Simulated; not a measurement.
# Ti2F10Ca2, PBE: a self-consistent calculation at fixed positions

Program: an electronic-structure code (development build), plane waves with its own PAW datasets. The cell matches entry 1545629 of the Crystallography Open Database, at 1.030 times its volume per atom.

## Input

Lengths are in Å, energies in eV and positions fractional. Keys for the starting density, mixing and convergence are left out.

```yaml
crystal:
  lattice:
    - [2.932941, 3.339922, 3.517594]
    - [2.932941, -3.339922, 3.517594]
    - [3.304513, 0.0, -7.035188]
  atoms:
    - { symbol: Ti, position: [0.0, 0.0, 0.0] }
    - { symbol: Ti, position: [0.0, 0.0, 0.5] }
    - { symbol: F, position: [0.9096, 0.0904, 0.75] }
    - { symbol: F, position: [0.0904, 0.9096, 0.25] }
    - { symbol: F, position: [0.7118, 0.3104, 0.4691] }
    - { symbol: F, position: [0.6896, 0.2882, 0.0309] }
    - { symbol: F, position: [0.2882, 0.6896, 0.5309] }
    - { symbol: F, position: [0.3104, 0.7118, 0.9691] }
    - { symbol: F, position: [0.7505, 0.7917, 0.3818] }
    - { symbol: F, position: [0.2083, 0.2495, 0.1182] }
    - { symbol: F, position: [0.2495, 0.2083, 0.6182] }
    - { symbol: F, position: [0.7917, 0.7505, 0.8818] }
    - { symbol: Ca, position: [0.5418, 0.4582, 0.75] }
    - { symbol: Ca, position: [0.4582, 0.5418, 0.25] }
kpoints:
  mp_grid: { grid: [4, 4, 3], shift: [0.5, 0.5, 0.0] }
magnetization:
  spin_polarized: false
scf:
  occupations: { method: fermi_dirac }
  lower_state_search: "off"
hamiltonian:
  pseudopotentials: { kind: paw }
  xc: pbe
basis:
  ecutwfc: 420
```

## Result

- Free energy: -16738.6111 eV per cell, -1195.6151 eV per atom (its zero depends on the PAW datasets)
- Energy extrapolated to zero smearing: -16738.3942 eV per cell
- Valence electrons: 114
- k-points at the start of the run: 16
- Spin: not polarised

Electrons near each atom are the smooth valence density's integral over a sphere (radii in Å: Ti 1.40, F 0.96, Ca 1.40). The spheres may overlap, only waves up to 11 Å⁻¹ are summed, and the values aren't ionic charges.

| Atom | Electrons |
|---|---|
| Ti 1 | 11.54 |
| Ti 2 | 11.54 |
| F 3 | 6.75 |
| F 4 | 6.75 |
| F 5 | 6.73 |
| F 6 | 6.73 |
| F 7 | 6.73 |
| F 8 | 6.73 |
| F 9 | 6.74 |
| F 10 | 6.74 |
| F 11 | 6.74 |
| F 12 | 6.74 |
| Ca 13 | 8.46 |
| Ca 14 | 8.46 |

Long-wave Fourier components of the smooth valence density, as its integral over the cell times exp(-iG·r), in electrons:

| h k l | d, Å | Re | Im |
|---|---|---|---|
| 0 1 0 | 5.204 | 10.7 | 0.00 |
| 1 0 0 | 5.204 | 10.7 | 0.00 |
| 0 1 -1 | 4.844 | -6.50 | 0.00 |
| 1 0 -1 | 4.844 | 6.50 | 0.00 |
| 1 1 0 | 4.150 | 44.3 | 0.00 |
| 1 0 1 | 3.738 | -4.47 | 0.00 |
| 0 1 1 | 3.738 | 4.47 | 0.00 |
| 0 0 2 | 3.522 | 15.6 | 0.00 |
| 1 1 -2 | 3.518 | 16.3 | 0.00 |
| 0 1 -2 | 3.359 | 34.2 | 0.00 |
| 1 0 -2 | 3.359 | 34.2 | 0.00 |
| 1 -1 0 | 3.340 | 34.4 | 0.00 |
| 1 -1 1 | 3.018 | -3.00 | 0.00 |
| 1 -1 -1 | 3.018 | 3.00 | 0.00 |

This state isn't known to be the ground state.
